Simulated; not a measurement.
# Ni2Cl4, PBE: a self-consistent calculation at fixed positions

Program: an electronic-structure code (development build), plane waves with its own PAW datasets. The cell is a known structure type with other elements put in, at an estimated volume. It was generated, and needn't be a real material.

## Input

Lengths are in Å, energies in eV and positions fractional. Keys for the starting density, mixing and convergence are left out.

```yaml
crystal:
  lattice:
    - [5.912803, 0.0, 0.0]
    - [0.0, 5.912803, 0.0]
    - [0.0, 0.0, 3.920509]
  atoms:
    - { symbol: Ni, position: [0.0, 0.0, 0.0] }
    - { symbol: Ni, position: [0.5, 0.5, 0.5] }
    - { symbol: Cl, position: [0.302, 0.302, 0.0] }
    - { symbol: Cl, position: [0.198, 0.802, 0.5] }
    - { symbol: Cl, position: [0.698, 0.698, 0.0] }
    - { symbol: Cl, position: [0.802, 0.198, 0.5] }
kpoints:
  mp_grid: { grid: [3, 3, 5], shift: [0.0, 0.0, 0.5] }
magnetization:
  spin_polarized: false
scf:
  occupations: { method: fermi_dirac }
  lower_state_search: "off"
hamiltonian:
  pseudopotentials: { kind: paw }
  xc: pbe
basis:
  ecutwfc: 420
```

## Result

- Free energy: -15999.2843 eV per cell, -2666.5474 eV per atom (its zero depends on the PAW datasets)
- Energy extrapolated to zero smearing: -15999.1643 eV per cell
- Valence electrons: 64
- k-points at the start of the run: 9
- Spin: not polarised

Electrons near each atom are the smooth valence density's integral over a sphere (radii in Å: Ni 1.38, Cl 1.28). The spheres may overlap, only waves up to 11 Å⁻¹ are summed, and the values aren't ionic charges.

| Atom | Electrons |
|---|---|
| Ni 1 | 16.99 |
| Ni 2 | 16.99 |
| Cl 3 | 6.12 |
| Cl 4 | 6.12 |
| Cl 5 | 6.12 |
| Cl 6 | 6.12 |

Long-wave Fourier components of the smooth valence density, as its integral over the cell times exp(-iG·r), in electrons:

| h k l | d, Å | Re | Im |
|---|---|---|---|
| 1 1 0 | 4.181 | 32.3 | 0.00 |
| 1 -1 0 | 4.181 | 32.3 | 0.00 |
| 0 1 1 | 3.268 | 23.0 | 0.00 |
| 0 1 -1 | 3.268 | 23.0 | 0.00 |
| 1 0 1 | 3.268 | 23.0 | 0.00 |
| 1 0 -1 | 3.268 | 23.0 | 0.00 |
| 0 2 0 | 2.956 | 16.1 | 0.00 |
| 2 0 0 | 2.956 | 16.1 | 0.00 |
| 1 1 1 | 2.860 | -11.6 | 0.00 |
| 1 1 -1 | 2.860 | -11.6 | 0.00 |
| 1 -1 1 | 2.860 | 11.6 | 0.00 |
| 1 -1 -1 | 2.860 | 11.6 | 0.00 |
| 1 2 0 | 2.644 | 6.53 | 0.00 |
| 1 -2 0 | 2.644 | -6.53 | 0.00 |

This state isn't known to be the ground state.
